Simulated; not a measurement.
# K4Ag4Si4, PBE: a self-consistent calculation at fixed positions

Program: an electronic-structure code (development build), plane waves with its own PAW datasets. The cell is a known structure type with other elements put in, at an estimated volume. It was generated, and needn't be a real material.

## Input

Lengths are in Å, energies in eV and positions fractional. Keys for the starting density, mixing and convergence are left out.

```yaml
crystal:
  lattice:
    - [7.453962, 0.0, 0.0]
    - [0.0, 4.560563, 0.0]
    - [0.0, 0.0, 7.959261]
  atoms:
    - { symbol: K, position: [0.006, 0.25, 0.6978] }
    - { symbol: K, position: [0.494, 0.75, 0.1978] }
    - { symbol: K, position: [0.506, 0.25, 0.8022] }
    - { symbol: K, position: [0.994, 0.75, 0.3022] }
    - { symbol: Ag, position: [0.193, 0.25, 0.086] }
    - { symbol: Ag, position: [0.307, 0.75, 0.586] }
    - { symbol: Ag, position: [0.693, 0.25, 0.414] }
    - { symbol: Ag, position: [0.807, 0.75, 0.914] }
    - { symbol: Si, position: [0.305, 0.25, 0.431] }
    - { symbol: Si, position: [0.195, 0.75, 0.931] }
    - { symbol: Si, position: [0.805, 0.25, 0.069] }
    - { symbol: Si, position: [0.695, 0.75, 0.569] }
kpoints:
  mp_grid: { grid: [3, 4, 3], shift: [0.5, 0.0, 0.0] }
magnetization:
  spin_polarized: false
scf:
  occupations: { method: cold, width: 0.0722 }
  lower_state_search: "off"
hamiltonian:
  pseudopotentials: { kind: paw }
  xc: pbe
basis:
  ecutwfc: 420
```

## Result

- Free energy: -39052.9702 eV per cell, -3254.4142 eV per atom (its zero depends on the PAW datasets)
- Energy extrapolated to zero smearing: -39052.9724 eV per cell
- Valence electrons: 128
- k-points at the start of the run: 12
- Spin: not polarised

Electrons near each atom are the smooth valence density's integral over a sphere (radii in Å: K 1.40, Ag 1.40, Si 1.40). The spheres may overlap, only waves up to 11 Å⁻¹ are summed, and the values aren't ionic charges.

| Atom | Electrons |
|---|---|
| K 1 | 7.95 |
| K 2 | 7.95 |
| K 3 | 7.95 |
| K 4 | 7.95 |
| Ag 5 | 18.11 |
| Ag 6 | 18.11 |
| Ag 7 | 18.11 |
| Ag 8 | 18.11 |
| Si 9 | 3.06 |
| Si 10 | 3.06 |
| Si 11 | 3.06 |
| Si 12 | 3.06 |

Long-wave Fourier components of the smooth valence density, as its integral over the cell times exp(-iG·r), in electrons:

| h k l | d, Å | Re | Im |
|---|---|---|---|
| 1 0 1 | 5.441 | 14.0 | 0.00 |
| 1 0 -1 | 5.441 | 14.0 | 0.00 |
| 0 0 2 | 3.980 | 13.2 | 0.00 |
| 0 1 1 | 3.957 | -10.2 | 0.00 |
| 0 1 -1 | 3.957 | 10.2 | 0.00 |
| 2 0 0 | 3.727 | -25.2 | 0.00 |
| 1 0 2 | 3.511 | -42.3 | 0.00 |
| 1 0 -2 | 3.511 | 42.3 | 0.00 |
| 1 1 1 | 3.495 | -39.2 | 0.00 |
| 1 1 -1 | 3.495 | -39.2 | 0.00 |
| 1 -1 1 | 3.495 | 39.2 | 0.00 |
| 1 -1 -1 | 3.495 | 39.2 | 0.00 |
| 2 0 1 | 3.375 | -15.3 | 0.00 |
| 2 0 -1 | 3.375 | 15.3 | 0.00 |

This state isn't known to be the ground state.
